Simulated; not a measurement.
# NiF3Na, r2SCAN: a self-consistent calculation at fixed positions

Program: an electronic-structure code (development build), plane waves with its own PAW datasets. The cell is a known structure type with other elements put in, at an estimated volume. It was generated, and needn't be a real material.

## Input

Lengths are in Å, energies in eV and positions fractional. Keys for the starting density, mixing and convergence are left out.

```yaml
crystal:
  lattice:
    - [3.99964497, 0.0, 0.0]
    - [0.0, 3.99964497, 0.0]
    - [0.0, 0.0, 3.99964497]
  atoms:
    - { symbol: Ni, position: [0.0, 0.0, 0.0], spin: 2.0 }
    - { symbol: F, position: [0.5, 0.0, 0.0] }
    - { symbol: F, position: [0.0, 0.5, 0.0] }
    - { symbol: F, position: [0.0, 0.0, 0.5] }
    - { symbol: Na, position: [0.5, 0.5, 0.5] }
kpoints:
  mp_grid: { grid: [5, 5, 5], shift: [0.5, 0.5, 0.5] }
magnetization:
  spin_polarized: true
scf:
  occupations: { method: fermi_dirac }
hamiltonian:
  pseudopotentials: { kind: paw }
  xc: r2scan
basis:
  ecutwfc: 500
```

## Result

- Free energy: -9766.8608 eV per cell, -1953.3722 eV per atom (its zero depends on the PAW datasets)
- Energy extrapolated to zero smearing: -9766.8608 eV per cell
- Valence electrons: 48
- k-points at the start of the run: 10
- Spin: collinear
- Total spin moment of the cell: about 2.0 μB

Electrons near each atom are the smooth valence density's integral over a sphere (radii in Å: Ni 1.38, F 0.96, Na 1.40). The spheres may overlap, only waves up to 11 Å⁻¹ are summed, and the values aren't ionic charges. The spin moments are the program's own, from other spheres that don't overlap.

| Atom | Electrons | Spin moment, μB |
|---|---|---|
| Ni 1 | 17.61 | 1.74 |
| F 2 | 6.76 | 0.07 |
| F 3 | 6.76 | 0.07 |
| F 4 | 6.76 | 0.07 |
| Na 5 | 8.03 | 0.00 |

Long-wave Fourier components of the smooth valence density, as the integral over the cell of the density times exp(-iG·r), in electrons:

| h k l | d, Å | Re | Im |
|---|---|---|---|
| 0 0 1 | 4.000 | 13.8 | 0.00 |
| 0 1 0 | 4.000 | 13.8 | 0.00 |
| 1 0 0 | 4.000 | 13.8 | 0.00 |
| 0 1 1 | 2.828 | 14.2 | 0.00 |
| 0 1 -1 | 2.828 | 14.2 | 0.00 |
| 1 0 1 | 2.828 | 14.2 | 0.00 |
| 1 0 -1 | 2.828 | 14.2 | 0.00 |
| 1 1 0 | 2.828 | 14.2 | 0.00 |
| 1 -1 0 | 2.828 | 14.2 | 0.00 |
| 1 1 1 | 2.309 | -8.04 | 0.00 |
| 1 1 -1 | 2.309 | -8.04 | 0.00 |
| 1 -1 1 | 2.309 | -8.04 | 0.00 |
| 1 -1 -1 | 2.309 | -8.04 | 0.00 |
| 0 0 2 | 2.000 | 27.8 | 0.00 |

This state isn't known to be the ground state.
